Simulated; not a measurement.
# ZrK2B2O6, r2SCAN: a self-consistent calculation at fixed positions

Program: an electronic-structure code (development build), plane waves with its own PAW datasets. The cell matches entry 4331426 of the Crystallography Open Database, at 0.989 times its volume per atom.

## Input

Lengths are in Å, energies in eV and positions fractional. Keys for the starting density, mixing and convergence are left out.

```yaml
crystal:
  lattice:
    - [2.632042, 4.558828, 0.0]
    - [-2.632042, 4.558828, 0.0]
    - [0.0, -3.039219, 5.818422]
  atoms:
    - { symbol: Zr, position: [0.0, 0.0, 0.0] }
    - { symbol: K, position: [0.20963, 0.20963, 0.62889] }
    - { symbol: K, position: [0.79037, 0.79037, 0.37111] }
    - { symbol: B, position: [0.4033, 0.4034, 0.21] }
    - { symbol: B, position: [0.5967, 0.5966, 0.79] }
    - { symbol: O, position: [0.25359, 0.25359, 0.21267] }
    - { symbol: O, position: [0.70549, 0.25359, 0.21267] }
    - { symbol: O, position: [0.25359, 0.70549, 0.21267] }
    - { symbol: O, position: [0.29451, 0.74641, 0.78733] }
    - { symbol: O, position: [0.74641, 0.74641, 0.78733] }
    - { symbol: O, position: [0.74641, 0.29451, 0.78733] }
kpoints:
  mp_grid: { grid: [4, 4, 3], shift: [0.0, 0.0, 0.5] }
magnetization:
  spin_polarized: false
scf:
  occupations: { method: fermi_dirac }
  lower_state_search: "off"
hamiltonian:
  pseudopotentials: { kind: paw }
  xc: r2scan
basis:
  ecutwfc: 500
```

## Result

- Free energy: -11020.3012 eV per cell, -1001.8456 eV per atom (its zero depends on the PAW datasets)
- Energy extrapolated to zero smearing: -11020.3012 eV per cell
- Valence electrons: 72
- k-points at the start of the run: 26
- Spin: not polarised

Electrons near each atom are the smooth valence density's integral over a sphere (radii in Å: Zr 1.40, K 1.40, B 1.15, O 0.95). The spheres may overlap, only waves up to 11 Å⁻¹ are summed, and the values aren't ionic charges.

| Atom | Electrons |
|---|---|
| Zr 1 | 10.35 |
| K 2 | 7.88 |
| K 3 | 7.88 |
| B 4 | 5.35 |
| B 5 | 5.35 |
| O 6 | 5.94 |
| O 7 | 5.94 |
| O 8 | 5.94 |
| O 9 | 5.94 |
| O 10 | 5.94 |
| O 11 | 5.94 |

Long-wave Fourier components of the smooth valence density, as its integral over the cell times exp(-iG·r), in electrons:

| h k l | d, Å | Re | Im |
|---|---|---|---|
| 0 0 1 | 5.818 | 8.21 | 0.00 |
| 0 1 0 | 4.411 | 4.99 | 0.00 |
| 1 0 0 | 4.411 | 4.99 | 0.00 |
| 1 1 -1 | 4.411 | 4.99 | 0.00 |
| 0 1 -1 | 4.041 | 7.58 | 0.00 |
| 1 0 -1 | 4.041 | 7.58 | 0.00 |
| 1 1 0 | 4.041 | 7.58 | 0.00 |
| 0 1 1 | 3.152 | -0.38 | 0.00 |
| 1 1 -2 | 3.152 | -0.38 | 0.00 |
| 1 0 1 | 3.152 | -0.38 | 0.00 |
| 0 0 2 | 2.909 | -20.9 | 0.00 |
| 0 1 -2 | 2.772 | 22.8 | 0.00 |
| 1 0 -2 | 2.772 | 22.8 | 0.00 |
| 1 1 1 | 2.772 | 22.8 | 0.00 |

This state isn't known to be the ground state.
